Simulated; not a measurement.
# C31, PBE: a self-consistent calculation at fixed positions

Program: an electronic-structure code (development build), plane waves with its own PAW datasets. The cell is a crystal's, with a point defect. It was generated, and needn't be a real material.

## Input

Lengths are in Å, energies in eV and positions fractional. Keys for the starting density, mixing and convergence are left out.

```yaml
crystal:
  lattice:
    - [-3.560673, 3.560673, 3.560673]
    - [3.560673, -3.560673, 3.560673]
    - [3.560673, 3.560673, -3.560673]
  atoms:
    - { symbol: C, position: [0.0, 0.25, 0.75] }
    - { symbol: C, position: [0.0, 0.5, 0.5] }
    - { symbol: C, position: [0.0, 0.75, 0.25] }
    - { symbol: C, position: [0.25, 0.0, 0.75] }
    - { symbol: C, position: [0.25, 0.25, 0.5] }
    - { symbol: C, position: [0.25, 0.5, 0.25] }
    - { symbol: C, position: [0.25, 0.75, 0.0] }
    - { symbol: C, position: [0.5, 0.0, 0.5] }
    - { symbol: C, position: [0.5, 0.25, 0.25] }
    - { symbol: C, position: [0.5, 0.5, 0.0] }
    - { symbol: C, position: [0.5, 0.75, 0.75] }
    - { symbol: C, position: [0.75, 0.0, 0.25] }
    - { symbol: C, position: [0.75, 0.25, 0.0] }
    - { symbol: C, position: [0.75, 0.5, 0.75] }
    - { symbol: C, position: [0.75, 0.75, 0.5] }
    - { symbol: C, position: [0.25, 0.25, 0.25], spin: 0.5 }
    - { symbol: C, position: [0.25, 0.5, 0.0] }
    - { symbol: C, position: [0.25, 0.75, 0.75] }
    - { symbol: C, position: [0.25, 0.0, 0.5] }
    - { symbol: C, position: [0.5, 0.25, 0.0] }
    - { symbol: C, position: [0.5, 0.5, 0.75] }
    - { symbol: C, position: [0.5, 0.75, 0.5] }
    - { symbol: C, position: [0.5, 0.0, 0.25] }
    - { symbol: C, position: [0.75, 0.25, 0.75] }
    - { symbol: C, position: [0.75, 0.5, 0.5] }
    - { symbol: C, position: [0.75, 0.75, 0.25] }
    - { symbol: C, position: [0.75, 0.0, 0.0], spin: 0.5 }
    - { symbol: C, position: [0.0, 0.25, 0.5] }
    - { symbol: C, position: [0.0, 0.5, 0.25] }
    - { symbol: C, position: [0.0, 0.75, 0.0], spin: 0.5 }
    - { symbol: C, position: [0.0, 0.0, 0.75], spin: 0.5 }
kpoints:
  mp_grid: { grid: [4, 4, 4], shift: [0.5, 0.5, 0.5] }
magnetization:
  spin_polarized: true
scf:
  occupations: { method: fermi_dirac, width: 0.0191 }
hamiltonian:
  pseudopotentials: { kind: paw }
  xc: pbe
basis:
  ecutwfc: 420
total_charge: -2
```

## Result

- Free energy: -7738.9426 eV per cell, -249.6433 eV per atom (its zero depends on the PAW datasets)
- Energy extrapolated to zero smearing: -7738.9374 eV per cell
- Valence electrons: 126
- k-points at the start of the run: 6
- Spin: collinear
- Total spin moment of the cell: about 2.0 μB

Electrons near each atom are the smooth valence density's integral over a sphere (radii in Å: C 1.06). The spheres may overlap, only waves up to 11 Å⁻¹ are summed, and the values aren't ionic charges. The spin moments are the program's own, from other spheres that don't overlap.

| Atom | Electrons | Spin moment, μB |
|---|---|---|
| C 1 | 4.75 | 0.00 |
| C 2 | 4.77 | 0.01 |
| C 3 | 4.75 | 0.00 |
| C 4 | 4.75 | 0.00 |
| C 5 | 4.75 | 0.00 |
| C 6 | 4.75 | 0.00 |
| C 7 | 4.75 | 0.00 |
| C 8 | 4.77 | 0.01 |
| C 9 | 4.75 | 0.00 |
| C 10 | 4.77 | 0.01 |
| C 11 | 4.75 | 0.00 |
| C 12 | 4.75 | 0.00 |
| C 13 | 4.75 | 0.00 |
| C 14 | 4.75 | 0.00 |
| C 15 | 4.75 | 0.00 |
| C 16 | 4.45 | 0.20 |
| C 17 | 4.76 | 0.02 |
| C 18 | 4.76 | 0.02 |
| C 19 | 4.76 | 0.02 |
| C 20 | 4.76 | 0.02 |
| C 21 | 4.76 | 0.02 |
| C 22 | 4.76 | 0.02 |
| C 23 | 4.76 | 0.02 |
| C 24 | 4.76 | 0.02 |
| C 25 | 4.76 | 0.02 |
| C 26 | 4.76 | 0.02 |
| C 27 | 4.45 | 0.20 |
| C 28 | 4.76 | 0.02 |
| C 29 | 4.76 | 0.02 |
| C 30 | 4.45 | 0.20 |
| C 31 | 4.45 | 0.20 |

Long-wave Fourier components of the smooth valence density, as its integral over the cell times exp(-iG·r), in electrons:

| h k l | d, Å | Re | Im |
|---|---|---|---|
| 1 0 0 | 5.036 | -2.98 | 0.00 |
| 0 0 1 | 5.036 | -2.98 | 0.00 |
| 0 1 0 | 5.036 | -2.98 | 0.00 |
| 0 1 -1 | 5.036 | -2.98 | 0.00 |
| 1 0 -1 | 5.036 | -2.98 | 0.00 |
| 1 -1 0 | 5.036 | -2.98 | 0.00 |
| 1 1 -1 | 3.561 | -2.53 | 0.00 |
| 1 -1 1 | 3.561 | -2.53 | 0.00 |
| 1 -1 -1 | 3.561 | -2.53 | 0.00 |
| 0 1 1 | 2.907 | -2.07 | 0.07 |
| 0 1 -2 | 2.907 | -2.07 | 0.07 |
| 0 2 -1 | 2.907 | -2.07 | -0.07 |
| 1 0 1 | 2.907 | -2.07 | 0.07 |
| 1 1 0 | 2.907 | -2.07 | 0.07 |

This state isn't known to be the ground state.
